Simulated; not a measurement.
# Cu2F6K2, PBE +U: a self-consistent calculation at fixed positions

Program: an electronic-structure code (development build), plane waves with its own PAW datasets. The cell is a known structure type with other elements put in, at an estimated volume. It was generated, and needn't be a real material.

## Input

Lengths are in Å, energies in eV and positions fractional. Keys for the starting density, mixing and convergence are left out.

```yaml
crystal:
  lattice:
    - [0.0, 4.00222639, 4.00222639]
    - [4.00222639, 0.0, 4.00222639]
    - [4.00222639, 4.00222639, 0.0]
  atoms:
    - { symbol: Cu, position: [0.0, 0.0, 0.0], spin: 1.0 }
    - { symbol: Cu, position: [0.5, 0.5, 0.5], spin: -1.0 }
    - { symbol: F, position: [0.75, 0.25, 0.25] }
    - { symbol: F, position: [0.25, 0.75, 0.75] }
    - { symbol: F, position: [0.25, 0.75, 0.25] }
    - { symbol: F, position: [0.75, 0.25, 0.75] }
    - { symbol: F, position: [0.25, 0.25, 0.75] }
    - { symbol: F, position: [0.75, 0.75, 0.25] }
    - { symbol: K, position: [0.25, 0.25, 0.25] }
    - { symbol: K, position: [0.75, 0.75, 0.75] }
kpoints:
  mp_grid: { grid: [4, 4, 4], shift: [0.0, 0.0, 0.0] }
magnetization:
  spin_polarized: true
scf:
  occupations: { method: fermi_dirac, width: 0.0496 }
hamiltonian:
  pseudopotentials: { kind: paw }
  xc: pbe
  hubbard:
    sites: [{ species: Cu, l: d, u_eff: 3.26 }]
    projectors: all-electron-ortho-atomic
basis:
  ecutwfc: 420
```

## Result

- Free energy: -21178.6523 eV per cell, -2117.8652 eV per atom (its zero depends on the PAW datasets)
- Energy extrapolated to zero smearing: -21178.6521 eV per cell
- Valence electrons: 98
- k-points at the start of the run: 36 (the crystal's symmetry wasn't imposed)
- Spin: collinear
- Total spin moment of the cell: about 0.0 μB

Electrons near each atom are the smooth valence density's integral over a sphere (radii in Å: Cu 1.40, F 0.96, K 1.40). The spheres may overlap, only waves up to 11 Å⁻¹ are summed, and the values aren't ionic charges. The spin moments are the program's own, from other spheres that don't overlap.

| Atom | Electrons | Spin moment, μB |
|---|---|---|
| Cu 1 | 18.80 | 0.67 |
| Cu 2 | 18.80 | -0.67 |
| F 3 | 6.73 | -0.06 |
| F 4 | 6.73 | -0.06 |
| F 5 | 6.73 | 0.00 |
| F 6 | 6.73 | 0.00 |
| F 7 | 6.73 | 0.06 |
| F 8 | 6.73 | 0.06 |
| K 9 | 7.79 | 0.00 |
| K 10 | 7.79 | 0.00 |

Long-wave Fourier components of the smooth valence density, as the integral over the cell of the density times exp(-iG·r), in electrons:

| h k l | d, Å | Re | Im |
|---|---|---|---|
| 0 1 1 | 4.002 | 31.7 | 0.00 |
| 1 0 1 | 4.002 | 31.6 | 0.00 |
| 1 1 0 | 4.002 | 31.7 | 0.00 |
| 0 1 -1 | 2.830 | 26.9 | 0.00 |
| 1 0 -1 | 2.830 | 26.9 | 0.00 |
| 1 1 2 | 2.830 | 26.9 | 0.00 |
| 1 2 1 | 2.830 | 26.9 | 0.00 |
| 1 -1 0 | 2.830 | 26.9 | 0.00 |
| 2 1 1 | 2.830 | 26.9 | 0.00 |
| 0 1 2 | 2.413 | -0.08 | 0.00 |
| 0 2 1 | 2.413 | -0.08 | 0.00 |
| 1 1 -1 | 2.413 | 0.08 | 0.00 |
| 1 2 0 | 2.413 | 0.08 | 0.00 |
| 1 2 2 | 2.413 | -0.08 | 0.00 |

This state isn't known to be the ground state.
